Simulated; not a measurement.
# Se4Cm2, PBE: a self-consistent calculation at fixed positions

Program: an electronic-structure code (development build), plane waves with its own PAW datasets. The cell is strained, with displaced atoms. It was generated, and needn't be a real material.

## Input

Lengths are in Å, energies in eV and positions fractional. Keys for the starting density, mixing and convergence are left out.

```yaml
crystal:
  lattice:
    - [4.160668, 0.034094, 0.016678]
    - [0.034094, 4.182345, -0.013923]
    - [0.034076, -0.028448, 8.498388]
  atoms:
    - { symbol: Se, position: [0.994395, 0.987246, 0.987219] }
    - { symbol: Se, position: [0.543991, 0.504821, 0.003214] }
    - { symbol: Se, position: [0.518999, 0.002305, 0.608391] }
    - { symbol: Se, position: [0.994627, 0.519987, 0.378159] }
    - { symbol: Cm, position: [0.484882, 0.989699, 0.279463] }
    - { symbol: Cm, position: [0.996646, 0.513242, 0.729414] }
kpoints:
  mp_grid: { grid: [4, 4, 2], shift: [0.5, 0.0, 0.5] }
magnetization:
  spin_polarized: false
scf:
  occupations: { method: fermi_dirac }
  lower_state_search: "off"
hamiltonian:
  pseudopotentials: { kind: paw }
  xc: pbe
basis:
  ecutwfc: 420
```

## Result

- Free energy: -54263.8812 eV per cell, -9043.9802 eV per atom (its zero depends on the PAW datasets)
- Energy extrapolated to zero smearing: -54263.2001 eV per cell
- Valence electrons: 100
- k-points at the start of the run: 16
- Spin: not polarised

Electrons near each atom are the smooth valence density's integral over a sphere (radii in Å: Se 1.40, Cm 1.40). The spheres may overlap, only waves up to 11 Å⁻¹ are summed, and the values aren't ionic charges.

| Atom | Electrons |
|---|---|
| Se 1 | 14.90 |
| Se 2 | 14.90 |
| Se 3 | 15.03 |
| Se 4 | 15.02 |
| Cm 5 | 15.43 |
| Cm 6 | 15.42 |

Long-wave Fourier components of the smooth valence density, as its integral over the cell times exp(-iG·r), in electrons:

| h k l | d, Å | Re | Im |
|---|---|---|---|
| 0 0 1 | 8.498 | 2.36 | 0.09 |
| 0 0 2 | 4.249 | 4.84 | 3.20 |
| 0 1 0 | 4.182 | 0.08 | 4.73 |
| 1 0 0 | 4.160 | 0.62 | 5.00 |
| 0 1 -1 | 3.762 | -2.40 | 5.57 |
| 1 0 1 | 3.748 | -0.26 | 10.4 |
| 0 1 1 | 3.742 | -0.59 | -5.31 |
| 1 0 -1 | 3.725 | 3.64 | -5.35 |
| 0 1 -2 | 2.991 | 3.67 | 13.2 |
| 1 0 2 | 2.985 | -0.57 | 21.9 |
| 1 1 0 | 2.974 | -19.5 | -0.51 |
| 0 1 2 | 2.970 | 0.31 | -13.5 |
| 1 0 -2 | 2.961 | -3.23 | -13.4 |
| 1 -1 0 | 2.925 | -18.9 | -4.94 |

This state isn't known to be the ground state.
